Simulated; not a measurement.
# La2F6, a composed functional: a self-consistent calculation at fixed positions

Program: an electronic-structure code (development build), plane waves with its own PAW datasets. The cell is disordered. It was generated, and needn't be a real material.

## Input

Lengths are in Å, energies in eV and positions fractional. Keys for the starting density, mixing and convergence are left out.

```yaml
crystal:
  lattice:
    - [4.108636, -0.908994, 0.33252]
    - [1.176327, 5.188381, -1.834684]
    - [0.298589, 0.292576, 4.802649]
  atoms:
    - { symbol: La, position: [0.486971, 0.436038, 0.891167] }
    - { symbol: La, position: [0.924965, 0.127952, 0.257927] }
    - { symbol: F, position: [0.971049, 0.836128, 0.578047] }
    - { symbol: F, position: [0.066729, 0.110093, 0.739625] }
    - { symbol: F, position: [0.480364, 0.667101, 0.502798] }
    - { symbol: F, position: [0.091832, 0.588732, 0.345381] }
    - { symbol: F, position: [0.967544, 0.666937, 0.073] }
    - { symbol: F, position: [0.387011, 0.00959, 0.501126] }
kpoints:
  mp_grid: { grid: [4, 4, 4], shift: [0.5, 0.5, 0.0] }
magnetization:
  spin_polarized: false
scf:
  occupations: { method: fermi_dirac, width: 0.034 }
  lower_state_search: "off"
hamiltonian:
  pseudopotentials: { kind: paw }
  xc: { exchange: { pbe: 0.37, rpw86: 0.63 }, correlation: pbesol }
total_charge: -1
basis:
  ecutwfc: 420
```

## Result

- Free energy: -17460.7765 eV per cell, -2182.5971 eV per atom (its zero depends on the PAW datasets)
- Energy extrapolated to zero smearing: -17460.7686 eV per cell
- Valence electrons: 65
- k-points at the start of the run: 32
- Spin: not polarised

Electrons near each atom are the smooth valence density's integral over a sphere (radii in Å: La 1.40, F 0.96). The spheres may overlap, only waves up to 11 Å⁻¹ are summed, and the values aren't ionic charges.

| Atom | Electrons |
|---|---|
| La 1 | 8.31 |
| La 2 | 8.33 |
| F 3 | 6.84 |
| F 4 | 6.87 |
| F 5 | 6.72 |
| F 6 | 6.85 |
| F 7 | 6.82 |
| F 8 | 6.80 |

Long-wave Fourier components of the smooth valence density, as its integral over the cell times exp(-iG·r), in electrons:

| h k l | d, Å | Re | Im |
|---|---|---|---|
| 0 1 0 | 5.440 | 1.10 | 7.32 |
| 0 0 1 | 4.624 | -11.7 | -1.14 |
| 1 0 0 | 4.187 | 11.3 | -5.98 |
| 0 1 -1 | 4.074 | -13.8 | -12.4 |
| 1 1 0 | 3.337 | 5.66 | 2.41 |
| 1 0 1 | 3.316 | 5.50 | 0.16 |
| 1 -1 0 | 3.299 | 5.77 | -3.68 |
| 0 1 1 | 3.149 | -5.16 | -2.00 |
| 1 -1 1 | 3.079 | 5.91 | 9.81 |
| 1 0 -1 | 2.928 | 2.04 | 10.3 |
| 1 1 -1 | 2.783 | -6.30 | 0.34 |
| 0 2 0 | 2.720 | 2.87 | -15.8 |
| 0 2 -1 | 2.660 | 5.10 | 1.50 |
| 1 1 1 | 2.635 | 5.35 | 10.6 |

This state isn't known to be the ground state.
